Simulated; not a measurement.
# I4Cu2Hg, r2SCAN: a self-consistent calculation at fixed positions

Program: an electronic-structure code (development build), plane waves with its own PAW datasets. The cell is strained, with displaced atoms. It was generated, and needn't be a real material.

## Input

Lengths are in Å, energies in eV and positions fractional. Keys for the starting density, mixing and convergence are left out.

```yaml
crystal:
  lattice:
    - [0.10288, 5.950275, -0.13312]
    - [6.242711, 0.10288, 0.081488]
    - [3.090912, 3.160342, -6.120856]
  atoms:
    - { symbol: I, position: [0.389152, 0.389418, 0.752212] }
    - { symbol: I, position: [0.634382, 0.161021, 0.264407] }
    - { symbol: I, position: [0.876778, 0.867694, 0.737878] }
    - { symbol: I, position: [0.109536, 0.561065, 0.273585] }
    - { symbol: Cu, position: [0.768055, 0.251194, 0.49469] }
    - { symbol: Cu, position: [0.256813, 0.728038, 0.48748] }
    - { symbol: Hg, position: [0.013779, 0.029565, 0.015133] }
kpoints:
  mp_grid: { grid: [4, 3, 3], shift: [0.5, 0.5, 0.5] }
magnetization:
  spin_polarized: false
scf:
  occupations: { method: fermi_dirac }
  lower_state_search: "off"
hamiltonian:
  pseudopotentials: { kind: paw }
  xc: r2scan
basis:
  ecutwfc: 500
```

## Result

- Free energy: -57203.3438 eV per cell, -8171.9063 eV per atom (its zero depends on the PAW datasets)
- Energy extrapolated to zero smearing: -57203.3436 eV per cell
- Valence electrons: 126
- k-points at the start of the run: 18
- Spin: not polarised

Electrons near each atom are the smooth valence density's integral over a sphere (radii in Å: I 1.40, Cu 1.40, Hg 1.40). The spheres may overlap, only waves up to 11 Å⁻¹ are summed, and the values aren't ionic charges.

| Atom | Electrons |
|---|---|
| I 1 | 15.19 |
| I 2 | 15.19 |
| I 3 | 15.12 |
| I 4 | 15.21 |
| Cu 5 | 18.81 |
| Cu 6 | 18.31 |
| Hg 7 | 18.62 |

Long-wave Fourier components of the smooth valence density, as the integral over the cell of the density times exp(-iG·r), in electrons:

| h k l | d, Å | Re | Im |
|---|---|---|---|
| 0 0 1 | 6.089 | -22.2 | -3.43 |
| 0 1 0 | 5.615 | 7.25 | -8.66 |
| 0 1 1 | 5.491 | 11.8 | -0.72 |
| 1 0 1 | 5.438 | 13.8 | -5.74 |
| 1 0 0 | 5.249 | 18.8 | 0.87 |
| 1 1 1 | 4.380 | -19.5 | -6.31 |
| 1 -1 0 | 4.230 | -16.3 | 7.22 |
| 1 1 2 | 3.579 | 40.4 | -47.6 |
| 1 -1 1 | 3.560 | 49.3 | 42.2 |
| 1 1 0 | 3.532 | 43.9 | 39.6 |
| 0 1 -1 | 3.446 | 22.0 | -5.05 |
| 1 0 2 | 3.425 | 17.3 | -5.93 |
| 1 -1 -1 | 3.394 | 43.3 | -47.4 |
| 0 1 2 | 3.360 | 16.1 | -4.68 |

This state isn't known to be the ground state.
